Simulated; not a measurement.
# Tb4Pt4Ga4, a composed functional: a self-consistent calculation at fixed positions

Program: an electronic-structure code (development build), plane waves with its own PAW datasets. The cell is a slab in vacuum. It was generated, and needn't be a real material.

## Input

Lengths are in Å, energies in eV and positions fractional. Keys for the starting density, mixing and convergence are left out.

```yaml
crystal:
  lattice:
    - [4.409774, 0.0, 0.0]
    - [-0.497109, 7.820675, 0.0]
    - [0.0, 0.0, 18.203564]
  atoms:
    - { symbol: Tb, position: [0.25052, 0.702228, 0.217844] }
    - { symbol: Tb, position: [0.761085, 0.194398, 0.042477] }
    - { symbol: Tb, position: [0.248243, 0.801871, 0.029969] }
    - { symbol: Tb, position: [0.745723, 0.295386, 0.215877] }
    - { symbol: Pt, position: [0.212573, 0.072099, 0.318318] }
    - { symbol: Pt, position: [0.683596, 0.59008, 0.323903] }
    - { symbol: Pt, position: [0.256837, 0.364831, 0.115946] }
    - { symbol: Pt, position: [0.692068, 0.892619, 0.143855] }
    - { symbol: Ga, position: [0.232116, 0.410502, 0.353148] }
    - { symbol: Ga, position: [0.679996, 0.883518, 0.281748] }
    - { symbol: Ga, position: [0.229019, 0.085635, 0.157519] }
    - { symbol: Ga, position: [0.723554, 0.579504, 0.092166] }
kpoints:
  mp_grid: { grid: [4, 3, 1], shift: [0.0, 0.0, 0.0] }
magnetization:
  spin_polarized: false
scf:
  occupations: { method: fermi_dirac }
  lower_state_search: "off"
hamiltonian:
  pseudopotentials: { kind: paw }
  xc: { exchange: { pbe: 0.75, rpbe: 0.25 }, correlation: pbe }
basis:
  ecutwfc: 420
```

## Result

- Free energy: -105015.0044 eV per cell, -8751.2504 eV per atom (its zero depends on the PAW datasets)
- Energy extrapolated to zero smearing: -105013.3020 eV per cell
- Valence electrons: 200
- k-points at the start of the run: 7
- Spin: not polarised

Electrons near each atom are the smooth valence density's integral over a sphere (radii in Å: Tb 1.40, Pt 1.40, Ga 1.40). The spheres may overlap, only waves up to 11 Å⁻¹ are summed, and the values aren't ionic charges.

| Atom | Electrons |
|---|---|
| Tb 1 | 17.01 |
| Tb 2 | 16.94 |
| Tb 3 | 16.86 |
| Tb 4 | 16.89 |
| Pt 5 | 16.78 |
| Pt 6 | 17.00 |
| Pt 7 | 17.15 |
| Pt 8 | 17.15 |
| Ga 9 | 11.87 |
| Ga 10 | 12.26 |
| Ga 11 | 12.36 |
| Ga 12 | 12.07 |

Long-wave Fourier components of the smooth valence density, as the integral over the cell of the density times exp(-iG·r), in electrons:

| h k l | d, Å | Re | Im |
|---|---|---|---|
| 0 0 1 | 18.204 | 60.3 | -143 |
| 0 0 2 | 9.102 | -38.7 | -43.0 |
| 0 1 0 | 7.821 | 2.94 | 0.86 |
| 0 1 1 | 7.186 | 10.7 | -0.31 |
| 0 1 -1 | 7.186 | 9.18 | 0.44 |
| 0 0 3 | 6.068 | 17.2 | -14.8 |
| 0 1 2 | 5.932 | -4.18 | -12.3 |
| 0 1 -2 | 5.932 | 3.13 | 4.41 |
| 0 1 3 | 4.794 | -14.9 | 14.9 |
| 0 1 -3 | 4.794 | 8.13 | -3.51 |
| 0 0 4 | 4.551 | -11.4 | -39.7 |
| 1 0 0 | 4.401 | -11.2 | -2.65 |
| 1 0 1 | 4.278 | -2.81 | 14.8 |
| 1 0 -1 | 4.278 | -0.88 | -4.93 |

This state isn't known to be the ground state. Spin polarisation was switched off, and a magnetic state may lie much lower.
